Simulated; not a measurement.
# GaO2Cu, r2SCAN0: a self-consistent calculation at fixed positions

Program: an electronic-structure code (development build), plane waves with its own PAW datasets. The cell is a known structure type with other elements put in, at an estimated volume. It was generated, and needn't be a real material.

## Input

Lengths are in Å, energies in eV and positions fractional. Keys for the starting density, mixing and convergence are left out.

```yaml
crystal:
  lattice:
    - [1.601694, 2.77421, 0.0]
    - [-1.601694, 2.77421, 0.0]
    - [-1.601694, 0.924733, 5.674873]
  atoms:
    - { symbol: Ga, position: [0.5, 0.0, 0.5] }
    - { symbol: O, position: [0.1052, 0.7896, 0.3156] }
    - { symbol: O, position: [0.8948, 0.2104, 0.6844] }
    - { symbol: Cu, position: [0.0, 0.0, 0.0], spin: 1.0 }
kpoints:
  mp_grid: { grid: [4, 4, 2], shift: [0, 0, 0] }
magnetization:
  spin_polarized: true
scf:
  occupations: { method: methfessel_paxton, width: 0.0223 }
hamiltonian:
  pseudopotentials: { kind: paw }
  xc: r2scan0
basis:
  ecutwfc: 500
```

## Result

The hybrid ran on the mesh above. Its free energy and density were then corrected to a 7×7×3 mesh, by adding the change that an r2SCAN run showed between the two meshes.

- Free energy: -11554.7758 eV per cell, -2888.6939 eV per atom (its zero depends on the PAW datasets)
- Valence electrons: 44
- k-points at the start of the run: 14
- Spin: collinear, with every site's spin moment under 0.01 μB

Electrons near each atom are the smooth valence density's integral over a sphere (radii in Å: Ga 1.40, O 0.95, Cu 1.40). The spheres may overlap, only waves up to 11 Å⁻¹ are summed, and the values aren't ionic charges.

| Atom | Electrons |
|---|---|
| Ga 1 | 11.96 |
| O 2 | 5.76 |
| O 3 | 5.76 |
| Cu 4 | 19.17 |

Long-wave Fourier components of the smooth valence density, as its integral over the cell times exp(-iG·r), in electrons:

| h k l | d, Å | Re | Im |
|---|---|---|---|
| 0 0 1 | 5.675 | 1.65 | 0.00 |
| 0 0 2 | 2.837 | 17.1 | 0.00 |
| 0 1 1 | 2.738 | 12.1 | 0.00 |
| 1 0 0 | 2.738 | 12.1 | 0.00 |
| 1 1 0 | 2.738 | 12.1 | 0.00 |
| 1 1 1 | 2.638 | 24.0 | 0.00 |
| 0 1 0 | 2.638 | 24.0 | 0.00 |
| 1 0 -1 | 2.638 | 24.0 | 0.00 |
| 0 1 2 | 2.324 | 14.1 | 0.00 |
| 1 0 1 | 2.324 | 14.1 | 0.00 |
| 1 1 -1 | 2.324 | 14.1 | 0.00 |
| 0 1 -1 | 2.151 | -1.82 | 0.00 |
| 1 0 -2 | 2.151 | -1.82 | 0.00 |
| 1 1 2 | 2.151 | -1.82 | 0.00 |

This state isn't known to be the ground state.
